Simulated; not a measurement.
# Pb6CrAg, r2SCAN with spin-orbit coupling: a self-consistent calculation at fixed positions

Program: an electronic-structure code (development build), plane waves with its own PAW datasets. The cell is a known structure type with other elements put in, at an estimated volume. It was generated, and needn't be a real material.

## Input

Lengths are in Å, energies in eV and positions fractional. Keys for the starting density, mixing and convergence are left out.

```yaml
crystal:
  lattice:
    - [6.818786, 0.0, 0.0]
    - [-3.251134, 5.995325, 0.0]
    - [-0.166215, -3.960486, 6.36609]
  atoms:
    - { symbol: Pb, position: [0.5802, 0.4397, 0.7236] }
    - { symbol: Pb, position: [0.4198, 0.5603, 0.2764] }
    - { symbol: Cr, position: [0.5, 0.0, 0.5], spin: 3, spin_axis: [-0.02216, -0.52811, 0.84889] }
    - { symbol: Pb, position: [0.2685, 0.8775, 0.7277] }
    - { symbol: Pb, position: [0.7315, 0.1225, 0.2723] }
    - { symbol: Pb, position: [0.8632, 0.1258, 0.7329] }
    - { symbol: Pb, position: [0.1368, 0.8742, 0.2671] }
    - { symbol: Ag, position: [0.0, 0.0, 0.0] }
kpoints:
  mp_grid: { grid: [3, 4, 3], shift: [0.5, 0.0, 0.5] }
magnetization:
  noncollinear: true
  spin_orbit: true
scf:
  occupations: { method: gaussian, width: 0.2697 }
hamiltonian:
  pseudopotentials: { kind: paw_fr }
  xc: r2scan
basis:
  ecutwfc: 500
```

## Result

- Free energy: -82298.7353 eV per cell, -10287.3419 eV per atom (its zero depends on the PAW datasets)
- Energy extrapolated to zero smearing: -82298.6403 eV per cell
- Valence electrons: 117
- k-points at the start of the run: 19
- Spin: spinor wavefunctions
- Total spin moment of the cell: about (0.0, -0.8, 1.3) μB

Electrons near each atom are the smooth valence density's integral over a sphere (radii in Å: Pb 1.40, Cr 1.40, Ag 1.40). The spheres may overlap, only waves up to 11 Å⁻¹ are summed, and the values aren't ionic charges. The spin moments are the program's own, under a smooth weight round each atom that overlaps its neighbours', so an atom can show some of a neighbour's spin and they needn't add up to the total.

| Atom | Electrons | Spin moment (x, y, z), μB |
|---|---|---|
| Pb 1 | 12.10 | 0.00, 0.01, -0.01 |
| Pb 2 | 12.10 | 0.00, 0.01, -0.01 |
| Cr 3 | 14.03 | -0.04, -1.00, 1.61 |
| Pb 4 | 12.08 | 0.00, 0.01, -0.01 |
| Pb 5 | 12.08 | 0.00, 0.01, -0.01 |
| Pb 6 | 12.09 | 0.00, 0.01, -0.01 |
| Pb 7 | 12.09 | 0.00, 0.01, -0.01 |
| Ag 8 | 18.08 | 0.00, 0.00, -0.01 |

Long-wave Fourier components of the smooth valence density, as its integral over the cell times exp(-iG·r), in electrons:

| h k l | d, Å | Re | Im |
|---|---|---|---|
| 0 0 1 | 6.366 | -5.29 | 0.00 |
| 0 1 -1 | 5.711 | -4.91 | 0.00 |
| 1 0 0 | 5.710 | -3.42 | 0.00 |
| 1 -1 0 | 5.619 | -0.63 | 0.00 |
| 0 1 0 | 5.091 | 39.2 | 0.00 |
| 1 0 -1 | 5.090 | 35.8 | 0.00 |
| 1 -1 1 | 4.970 | 37.1 | 0.00 |
| 0 1 -2 | 3.724 | 17.7 | 0.00 |
| 1 0 1 | 3.724 | 22.4 | 0.00 |
| 1 -1 -1 | 3.722 | 18.3 | 0.00 |
| 1 1 -1 | 3.488 | 3.66 | 0.00 |
| 1 -2 1 | 3.409 | 0.43 | 0.00 |
| 2 -1 0 | 3.408 | -1.89 | 0.00 |
| 0 1 1 | 3.230 | 9.04 | 0.00 |

This state isn't known to be the ground state.
